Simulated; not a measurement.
# Sc3GeB, LDA: a self-consistent calculation at fixed positions

Program: an electronic-structure code (development build), plane waves with its own PAW datasets. The cell is a known structure type with other elements put in, at an estimated volume, with no exact symmetry. It was generated, and needn't be a real material.

## Input

Lengths are in Å, energies in eV and positions fractional. Keys for the starting density, mixing and convergence are left out.

```yaml
crystal:
  lattice:
    - [4.50826294, -0.09041319, 0.02418549]
    - [-0.09041319, 4.39106263, -0.09060262]
    - [0.02418549, -0.09060262, 4.47065719]
  atoms:
    - { symbol: Sc, position: [0.991228, 0.478334, 0.474196] }
    - { symbol: Sc, position: [0.515216, 0.008825, 0.48514] }
    - { symbol: Sc, position: [0.477067, 0.504471, 0.037824] }
    - { symbol: Ge, position: [0.007293, 0.965437, 0.987154] }
    - { symbol: B, position: [0.505132, 0.522325, 0.505532] }
kpoints:
  mp_grid: { grid: [4, 4, 4], shift: [0.0, 0.0, 0.5] }
magnetization:
  spin_polarized: false
scf:
  occupations: { method: methfessel_paxton, width: 0.0343 }
  lower_state_search: "off"
hamiltonian:
  pseudopotentials: { kind: paw }
  xc: lda
basis:
  ecutwfc: 420
```

## Result

- Free energy: -10634.7005 eV per cell, -2126.9401 eV per atom (its zero depends on the PAW datasets)
- Energy extrapolated to zero smearing: -10634.7005 eV per cell
- Valence electrons: 50
- k-points at the start of the run: 32
- Spin: not polarised

Electrons near each atom are the smooth valence density's integral over a sphere (radii in Å: Sc 1.40, Ge 1.40, B 1.15). The spheres may overlap, only waves up to 11 Å⁻¹ are summed, and the values aren't ionic charges.

| Atom | Electrons |
|---|---|
| Sc 1 | 9.79 |
| Sc 2 | 9.86 |
| Sc 3 | 9.84 |
| Ge 4 | 12.88 |
| B 5 | 3.17 |

Long-wave Fourier components of the smooth valence density, as its integral over the cell times exp(-iG·r), in electrons:

| h k l | d, Å | Re | Im |
|---|---|---|---|
| 1 0 0 | 4.505 | 1.10 | -0.40 |
| 0 0 1 | 4.468 | 0.89 | -3.09 |
| 0 1 0 | 4.386 | 0.85 | 1.50 |
| 1 -1 0 | 3.208 | 4.77 | -0.50 |
| 0 1 -1 | 3.195 | 5.28 | 0.57 |
| 1 0 1 | 3.188 | 5.35 | -0.55 |
| 1 0 -1 | 3.157 | 5.46 | -4.30 |
| 1 1 0 | 3.081 | 5.05 | 1.88 |
| 0 1 1 | 3.068 | 4.52 | 5.98 |
| 1 -1 1 | 2.652 | 24.6 | -1.34 |
| 1 1 -1 | 2.563 | 23.5 | 1.71 |
| 1 -1 -1 | 2.562 | 22.9 | -2.92 |
| 1 1 1 | 2.511 | 23.0 | 3.24 |
| 2 0 0 | 2.253 | 22.6 | 0.15 |

This state isn't known to be the ground state.
